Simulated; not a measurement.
# TeSeBi, r2SCAN: a self-consistent calculation at fixed positions

Program: an electronic-structure code (development build), plane waves with its own PAW datasets. The cell is a known structure type with other elements put in, at an estimated volume. It was generated, and needn't be a real material.

## Input

Lengths are in Å, energies in eV and positions fractional. Keys for the starting density, mixing and convergence are left out.

```yaml
crystal:
  lattice:
    - [4.096371, 0.0, 0.0]
    - [-2.048186, 3.547565, 0.0]
    - [0.0, 0.0, 6.442406]
  atoms:
    - { symbol: Te, position: [0.6667, 0.3333, 0.4227] }
    - { symbol: Se, position: [0.3333, 0.6667, 0.7214] }
    - { symbol: Bi, position: [0.0, 0.0, 0.0] }
kpoints:
  mp_grid: { grid: [5, 5, 3], shift: [0.0, 0.0, 0.5] }
magnetization:
  spin_polarized: false
scf:
  occupations: { method: fermi_dirac }
  lower_state_search: "off"
hamiltonian:
  pseudopotentials: { kind: paw }
  xc: r2scan
basis:
  ecutwfc: 500
```

## Result

- Free energy: -24883.6210 eV per cell, -8294.5403 eV per atom (its zero depends on the PAW datasets)
- Energy extrapolated to zero smearing: -24883.5745 eV per cell
- Valence electrons: 47
- k-points at the start of the run: 24
- Spin: not polarised

Electrons near each atom are the smooth valence density's integral over a sphere (radii in Å: Te 1.40, Se 1.40, Bi 1.40). The spheres may overlap, only waves up to 11 Å⁻¹ are summed, and the values aren't ionic charges.

| Atom | Electrons |
|---|---|
| Te 1 | 13.93 |
| Se 2 | 14.84 |
| Bi 3 | 12.63 |

Long-wave Fourier components of the smooth valence density, as its integral over the cell times exp(-iG·r), in electrons:

| h k l | d, Å | Re | Im |
|---|---|---|---|
| 0 0 1 | 6.442 | -2.29 | 7.71 |
| 0 1 0 | 3.548 | -2.10 | 1.12 |
| 1 0 0 | 3.548 | -2.10 | -1.12 |
| 1 -1 0 | 3.548 | -2.12 | 1.12 |
| 0 0 2 | 3.221 | 3.35 | 4.29 |
| 0 1 1 | 3.108 | 0.01 | 2.46 |
| 0 1 -1 | 3.108 | 26.7 | 8.89 |
| 1 0 1 | 3.108 | 26.7 | -8.89 |
| 1 0 -1 | 3.108 | 0.01 | -2.46 |
| 1 -1 1 | 3.108 | 0.02 | 2.46 |
| 1 -1 -1 | 3.108 | 26.7 | 8.89 |
| 0 1 2 | 2.385 | 16.1 | -12.5 |
| 0 1 -2 | 2.385 | 0.05 | -9.57 |
| 1 0 2 | 2.385 | 0.05 | 9.57 |

This state isn't known to be the ground state.
